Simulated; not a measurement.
# Os4ZrZn, PBEsol with spin-orbit coupling: a self-consistent calculation at fixed positions

Program: an electronic-structure code (development build), plane waves with its own PAW datasets. The cell is a known structure type with other elements put in, at an estimated volume. It was generated, and needn't be a real material.

## Input

Lengths are in Å, energies in eV and positions fractional. Keys for the starting density, mixing and convergence are left out.

```yaml
crystal:
  lattice:
    - [0.0, 3.608196, 3.608196]
    - [3.608196, 0.0, 3.608196]
    - [3.608196, 3.608196, 0.0]
  atoms:
    - { symbol: Os, position: [0.625, 0.625, 0.625] }
    - { symbol: Os, position: [0.125, 0.625, 0.625] }
    - { symbol: Os, position: [0.625, 0.625, 0.125] }
    - { symbol: Os, position: [0.625, 0.125, 0.625] }
    - { symbol: Zr, position: [0.0, 0.0, 0.0] }
    - { symbol: Zn, position: [0.25, 0.25, 0.25] }
kpoints:
  mp_grid: { grid: [4, 4, 4], shift: [0.0, 0.0, 0.0] }
magnetization:
  noncollinear: true
  spin_orbit: true
scf:
  occupations: { method: fermi_dirac }
hamiltonian:
  pseudopotentials: { kind: paw_fr }
  xc: pbesol
basis:
  ecutwfc: 420
```

## Result

- Free energy: -52528.9151 eV per cell, -8754.8192 eV per atom (its zero depends on the PAW datasets)
- Energy extrapolated to zero smearing: -52528.8059 eV per cell
- Valence electrons: 88
- k-points at the start of the run: 8
- Spin: spinor wavefunctions, with every site's spin moment under 0.01 μB

Electrons near each atom are the smooth valence density's integral over a sphere (radii in Å: Os 1.40, Zr 1.40, Zn 1.40). The spheres may overlap, only waves up to 11 Å⁻¹ are summed, and the values aren't ionic charges.

| Atom | Electrons |
|---|---|
| Os 1 | 15.28 |
| Os 2 | 15.28 |
| Os 3 | 15.28 |
| Os 4 | 15.28 |
| Zr 5 | 10.15 |
| Zn 6 | 11.22 |

Long-wave Fourier components of the smooth valence density, as its integral over the cell times exp(-iG·r), in electrons:

| h k l | d, Å | Re | Im |
|---|---|---|---|
| 0 0 1 | 4.166 | -8.53 | 6.84 |
| 0 1 0 | 4.166 | -8.53 | 6.84 |
| 1 0 0 | 4.166 | -8.53 | 6.84 |
| 1 1 1 | 4.166 | -8.53 | -6.84 |
| 0 1 1 | 3.608 | -2.06 | 0.00 |
| 1 0 1 | 3.608 | -2.06 | 0.00 |
| 1 1 0 | 3.608 | -2.06 | 0.00 |
| 0 1 -1 | 2.551 | 12.3 | 0.00 |
| 1 0 -1 | 2.551 | 12.3 | 0.00 |
| 1 1 2 | 2.551 | 12.3 | 0.00 |
| 1 2 1 | 2.551 | 12.3 | 0.00 |
| 1 -1 0 | 2.551 | 12.3 | 0.00 |
| 2 1 1 | 2.551 | 12.3 | 0.00 |
| 0 1 2 | 2.176 | 12.0 | 15.2 |

This state isn't known to be the ground state.
